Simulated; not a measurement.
# Ca4Sr4Ge3, r2SCAN: a self-consistent calculation at fixed positions

Program: an electronic-structure code (development build), plane waves with its own PAW datasets. The cell is a crystal's, with a point defect. It was generated, and needn't be a real material.

## Input

Lengths are in Å, energies in eV and positions fractional. Keys for the starting density, mixing and convergence are left out.

```yaml
crystal:
  lattice:
    - [8.242776, -0.086895, 0.100773]
    - [-0.052935, 4.955373, 0.019926]
    - [0.113922, 0.036976, 9.056046]
  atoms:
    - { symbol: Ca, position: [0.175979, 0.178816, 0.075006] }
    - { symbol: Ca, position: [0.36944, 0.745001, 0.585173] }
    - { symbol: Ca, position: [0.647559, 0.214568, 0.406876] }
    - { symbol: Ca, position: [0.871267, 0.769846, 0.913329] }
    - { symbol: Sr, position: [0.0395, 0.217002, 0.698111] }
    - { symbol: Sr, position: [0.497603, 0.769728, 0.19939] }
    - { symbol: Sr, position: [0.538308, 0.269808, 0.822142] }
    - { symbol: Sr, position: [0.950589, 0.766248, 0.338939] }
    - { symbol: Ge, position: [0.250211, 0.300646, 0.364955] }
    - { symbol: Ge, position: [0.22734, 0.770164, 0.891993] }
    - { symbol: Ge, position: [0.734276, 0.770861, 0.62993] }
kpoints:
  mp_grid: { grid: [3, 4, 2], shift: [0.5, 0.5, 0.0] }
magnetization:
  spin_polarized: false
scf:
  occupations: { method: fermi_dirac, width: 0.1024 }
  lower_state_search: "off"
hamiltonian:
  pseudopotentials: { kind: paw }
  xc: r2scan
basis:
  ecutwfc: 500
```

## Result

- Free energy: -34419.4503 eV per cell, -3129.0409 eV per atom (its zero depends on the PAW datasets)
- Energy extrapolated to zero smearing: -34419.3273 eV per cell
- Valence electrons: 122
- k-points at the start of the run: 12
- Spin: not polarised

Electrons near each atom are the smooth valence density's integral over a sphere (radii in Å: Ca 1.40, Sr 1.40, Ge 1.40). The spheres may overlap, only waves up to 11 Å⁻¹ are summed, and the values aren't ionic charges.

| Atom | Electrons |
|---|---|
| Ca 1 | 8.51 |
| Ca 2 | 8.43 |
| Ca 3 | 8.42 |
| Ca 4 | 8.44 |
| Sr 5 | 8.02 |
| Sr 6 | 8.03 |
| Sr 7 | 7.99 |
| Sr 8 | 8.02 |
| Ge 9 | 12.88 |
| Ge 10 | 12.99 |
| Ge 11 | 12.95 |

Long-wave Fourier components of the smooth valence density, as its integral over the cell times exp(-iG·r), in electrons:

| h k l | d, Å | Re | Im |
|---|---|---|---|
| 0 0 1 | 9.054 | -7.99 | 8.77 |
| 1 0 0 | 8.239 | -1.13 | -11.7 |
| 1 0 1 | 6.171 | -1.16 | -8.87 |
| 1 0 -1 | 6.019 | 15.9 | -14.6 |
| 0 1 0 | 4.954 | 7.22 | 13.5 |
| 0 0 2 | 4.527 | -3.39 | 15.5 |
| 0 1 1 | 4.362 | -10.8 | 8.22 |
| 0 1 -1 | 4.331 | 18.9 | 3.99 |
| 1 -1 0 | 4.287 | 16.2 | 1.12 |
| 1 1 0 | 4.206 | -9.78 | 4.21 |
| 2 0 0 | 4.120 | -18.6 | -5.81 |
| 1 0 2 | 4.010 | 13.1 | 1.62 |
| 1 0 -2 | 3.926 | -9.30 | -8.88 |
| 1 -1 1 | 3.883 | -3.87 | -16.5 |

This state isn't known to be the ground state.
